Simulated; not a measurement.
# Au2S2, LDA: a self-consistent calculation at fixed positions

Program: an electronic-structure code (development build), plane waves with its own PAW datasets. The cell is a known structure type with other elements put in, then strained and with its atoms displaced. It was generated, and needn't be a real material.

## Input

Lengths are in Å, energies in eV and positions fractional. Keys for the starting density, mixing and convergence are left out.

```yaml
crystal:
  lattice:
    - [2.686588, 2.651306, 0.01091]
    - [2.702222, -2.667158, 0.022054]
    - [0.924028, 0.019586, -10.77346]
  atoms:
    - { symbol: Au, position: [0.813658, 0.769192, 0.37043] }
    - { symbol: Au, position: [0.212756, 0.221869, 0.638124] }
    - { symbol: S, position: [0.259812, 0.275736, 0.405976] }
    - { symbol: S, position: [0.728216, 0.729335, 0.608219] }
kpoints:
  mp_grid: { grid: [5, 5, 2], shift: [0.5, 0.5, 0.0] }
magnetization:
  spin_polarized: false
scf:
  occupations: { method: fermi_dirac }
  lower_state_search: "off"
hamiltonian:
  pseudopotentials: { kind: paw }
  xc: lda
basis:
  ecutwfc: 420
```

## Result

- Free energy: -27466.5014 eV per cell, -6866.6254 eV per atom (its zero depends on the PAW datasets)
- Energy extrapolated to zero smearing: -27466.4583 eV per cell
- Valence electrons: 50
- k-points at the start of the run: 26
- Spin: not polarised

Electrons near each atom are the smooth valence density's integral over a sphere (radii in Å: Au 1.40, S 1.32). The spheres may overlap, only waves up to 11 Å⁻¹ are summed, and the values aren't ionic charges.

| Atom | Electrons |
|---|---|
| Au 1 | 17.69 |
| Au 2 | 17.69 |
| S 3 | 5.13 |
| S 4 | 5.10 |

Long-wave Fourier components of the smooth valence density, as its integral over the cell times exp(-iG·r), in electrons:

| h k l | d, Å | Re | Im |
|---|---|---|---|
| 0 0 1 | 10.779 | -33.3 | 1.06 |
| 0 0 2 | 5.389 | -0.85 | -0.05 |
| 0 1 0 | 3.791 | 3.06 | 0.15 |
| 1 0 0 | 3.768 | 7.86 | -0.72 |
| 0 1 1 | 3.637 | 14.0 | 0.20 |
| 1 0 1 | 3.623 | 9.92 | -1.46 |
| 0 0 3 | 3.593 | 23.8 | -2.04 |
| 0 1 -1 | 3.518 | -17.5 | -1.09 |
| 1 0 -1 | 3.494 | -19.7 | 1.70 |
| 0 1 2 | 3.181 | -19.5 | 0.10 |
| 1 0 2 | 3.177 | -18.6 | 3.01 |
| 0 1 -2 | 3.026 | 17.7 | 1.49 |
| 1 0 -2 | 3.006 | 16.4 | -1.26 |
| 0 0 4 | 2.695 | -23.8 | 2.81 |

This state isn't known to be the ground state.
